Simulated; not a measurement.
# Se2SbTl, a composed functional: a self-consistent calculation at fixed positions

Program: an electronic-structure code (development build), plane waves with its own PAW datasets. The cell is a known structure type with other elements put in, then strained and with its atoms displaced. It was generated, and needn't be a real material.

## Input

Lengths are in Å, energies in eV and positions fractional. Keys for the starting density, mixing and convergence are left out.

```yaml
crystal:
  lattice:
    - [2.115339, 3.714646, -0.010143]
    - [-2.06172, 3.683688, 0.05052]
    - [-0.124363, -2.425186, 7.287642]
  atoms:
    - { symbol: Se, position: [0.250193, 0.244217, 0.752539] }
    - { symbol: Se, position: [0.711558, 0.823647, 0.275824] }
    - { symbol: Sb, position: [0.56021, 0.455125, 0.465897] }
    - { symbol: Tl, position: [0.96201, 0.976931, 0.981833] }
kpoints:
  mp_grid: { grid: [5, 5, 3], shift: [0.0, 0.0, 0.5] }
magnetization:
  spin_polarized: false
scf:
  occupations: { method: fermi_dirac }
  lower_state_search: "off"
hamiltonian:
  pseudopotentials: { kind: paw }
  xc: { exchange: pbe, correlation: pbe }
basis:
  ecutwfc: 420
```

## Result

- Free energy: -28867.6429 eV per cell, -7216.9107 eV per atom (its zero depends on the PAW datasets)
- Energy extrapolated to zero smearing: -28867.6388 eV per cell
- Valence electrons: 60
- k-points at the start of the run: 38
- Spin: not polarised

Electrons near each atom are the smooth valence density's integral over a sphere (radii in Å: Se 1.40, Sb 1.40, Tl 1.40). The spheres may overlap, only waves up to 11 Å⁻¹ are summed, and the values aren't ionic charges.

| Atom | Electrons |
|---|---|
| Se 1 | 14.90 |
| Se 2 | 15.02 |
| Sb 3 | 12.90 |
| Tl 4 | 11.24 |

Long-wave Fourier components of the smooth valence density, as its integral over the cell times exp(-iG·r), in electrons:

| h k l | d, Å | Re | Im |
|---|---|---|---|
| 0 0 1 | 7.298 | -3.85 | -1.27 |
| 0 0 2 | 3.649 | -6.44 | 10.3 |
| 1 1 -1 | 3.640 | -3.01 | 5.26 |
| 1 0 0 | 3.598 | -4.26 | 5.19 |
| 0 1 0 | 3.583 | 4.29 | -2.83 |
| 1 1 0 | 3.516 | -6.27 | 4.25 |
| 1 0 -1 | 3.492 | -6.72 | -9.30 |
| 0 1 -1 | 3.400 | -5.44 | 3.76 |
| 0 1 1 | 3.059 | 34.6 | -0.28 |
| 1 1 -2 | 3.049 | 36.6 | -1.47 |
| 1 0 1 | 3.015 | 37.0 | 1.63 |
| 1 1 1 | 2.842 | 1.51 | 1.34 |
| 1 0 -2 | 2.836 | 5.97 | 7.79 |
| 0 1 -2 | 2.746 | -3.94 | 0.76 |

This state isn't known to be the ground state.
